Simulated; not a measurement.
# Dy2N2, r2SCAN: a self-consistent calculation at fixed positions

Program: an electronic-structure code (development build), plane waves with its own PAW datasets. The cell is a known structure type with other elements put in, at an estimated volume. It was generated, and needn't be a real material.

## Input

Lengths are in Å, energies in eV and positions fractional. Keys for the starting density, mixing and convergence are left out.

```yaml
crystal:
  lattice:
    - [4.92731762, 2.46365881, 2.46365881]
    - [2.46365881, 4.92731762, 2.46365881]
    - [2.46365881, 2.46365881, 4.92731762]
  atoms:
    - { symbol: Dy, position: [0.0, 0.0, 0.0], spin: 5.0 }
    - { symbol: Dy, position: [0.5, 0.5, 0.5], spin: -5.0 }
    - { symbol: "N", position: [0.25, 0.25, 0.25] }
    - { symbol: "N", position: [0.75, 0.75, 0.75] }
kpoints:
  mp_grid: { grid: [6, 6, 6], shift: [0.0, 0.0, 0.0] }
magnetization:
  spin_polarized: true
scf:
  occupations: { method: fermi_dirac, width: 0.0674 }
hamiltonian:
  pseudopotentials: { kind: paw }
  xc: r2scan
basis:
  ecutwfc: 500
```

## Result

- Free energy: -22013.4372 eV per cell, -5503.3593 eV per atom (its zero depends on the PAW datasets)
- Energy extrapolated to zero smearing: -22013.4351 eV per cell
- Valence electrons: 50
- k-points at the start of the run: 112 (the crystal's symmetry wasn't imposed)
- Spin: collinear
- Total spin moment of the cell: about 0.0 μB

Electrons near each atom are the smooth valence density's integral over a sphere (radii in Å: Dy 1.40, N 1.02). The spheres may overlap, only waves up to 11 Å⁻¹ are summed, and the values aren't ionic charges. The spin moments are the program's own, from other spheres that don't overlap.

| Atom | Electrons | Spin moment, μB |
|---|---|---|
| Dy 1 | 17.83 | 4.93 |
| Dy 2 | 17.83 | -4.93 |
| N 3 | 4.85 | 0.00 |
| N 4 | 4.85 | 0.00 |

Long-wave Fourier components of the smooth valence density, as its integral over the cell times exp(-iG·r), in electrons:

| h k l | d, Å | Re | Im |
|---|---|---|---|
| 1 0 1 | 2.845 | 17.4 | 0.00 |
| 2 2 2 | 2.845 | 17.4 | 0.00 |
| 0 1 1 | 2.845 | 17.4 | 0.00 |
| 1 1 0 | 2.845 | 17.4 | 0.00 |
| 1 2 1 | 2.464 | 27.2 | 0.00 |
| 1 1 2 | 2.464 | 27.2 | 0.00 |
| 2 1 1 | 2.464 | 27.2 | 0.00 |
| 1 2 2 | 2.261 | -0.03 | 0.00 |
| 2 1 2 | 2.261 | 0.03 | 0.00 |
| 2 3 3 | 1.742 | 17.0 | 0.00 |
| 0 1 -1 | 1.742 | 17.0 | 0.00 |
| 1 -1 0 | 1.742 | 17.0 | 0.00 |
| 3 2 3 | 1.742 | 17.0 | 0.00 |
| 3 3 2 | 1.742 | 17.0 | 0.00 |

This state isn't known to be the ground state. An open f shell has many self-consistent states, and a run often ends in a higher one.
